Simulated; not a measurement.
# Nd2S3, r2SCAN: a self-consistent calculation at fixed positions

Program: an electronic-structure code (development build), plane waves with its own PAW datasets. The cell is a known structure type with other elements put in, then strained and with its atoms displaced. It was generated, and needn't be a real material.

## Input

Lengths are in Å, energies in eV and positions fractional. Keys for the starting density, mixing and convergence are left out.

```yaml
crystal:
  lattice:
    - [4.436497, -0.002018, 0.001411]
    - [-2.219996, 3.863079, 0.037816]
    - [0.002208, 0.069618, 6.88074]
  atoms:
    - { symbol: Nd, position: [0.346101, 0.682091, 0.256648] }
    - { symbol: Nd, position: [0.675508, 0.331925, 0.755032] }
    - { symbol: S, position: [0.250005, 0.253413, 0.993742] }
    - { symbol: S, position: [0.761747, 0.01235, 0.990994] }
    - { symbol: S, position: [0.001288, 0.74448, 0.997845] }
kpoints:
  mp_grid: { grid: [5, 5, 3], shift: [0.0, 0.5, 0.5] }
magnetization:
  spin_polarized: false
scf:
  occupations: { method: fermi_dirac }
  lower_state_search: standard
hamiltonian:
  pseudopotentials: { kind: paw }
  xc: r2scan
basis:
  ecutwfc: 500
```

## Result

- Free energy: -17398.3894 eV per cell, -3479.6779 eV per atom (its zero depends on the PAW datasets)
- Energy extrapolated to zero smearing: -17398.0768 eV per cell
- Valence electrons: 46
- k-points at the start of the run: 38
- Spin: not polarised

Electrons near each atom are the smooth valence density's integral over a sphere (radii in Å: Nd 1.40, S 1.32). The spheres may overlap, only waves up to 11 Å⁻¹ are summed, and the values aren't ionic charges.

| Atom | Electrons |
|---|---|
| Nd 1 | 11.82 |
| Nd 2 | 12.06 |
| S 3 | 6.48 |
| S 4 | 6.61 |
| S 5 | 6.42 |

Long-wave Fourier components of the smooth valence density, as its integral over the cell times exp(-iG·r), in electrons:

| h k l | d, Å | Re | Im |
|---|---|---|---|
| 0 0 1 | 6.880 | 15.3 | 0.59 |
| 0 1 0 | 3.861 | -4.32 | 0.02 |
| 1 -1 0 | 3.849 | -5.69 | 0.26 |
| 1 0 0 | 3.845 | -4.79 | 0.60 |
| 0 0 2 | 3.440 | -5.67 | 1.87 |
| 0 1 1 | 3.397 | 16.4 | -1.15 |
| 1 -1 -1 | 3.372 | -9.87 | -0.19 |
| 1 0 1 | 3.372 | -9.83 | 1.38 |
| 1 -1 1 | 3.345 | 15.2 | -0.58 |
| 1 0 -1 | 3.342 | 16.0 | -0.45 |
| 0 1 -1 | 3.339 | -10.7 | -0.29 |
| 0 1 2 | 2.595 | 6.89 | -0.55 |
| 1 0 2 | 2.577 | 7.21 | -0.71 |
| 1 -1 -2 | 2.577 | 7.52 | 0.16 |

This state isn't known to be the ground state.
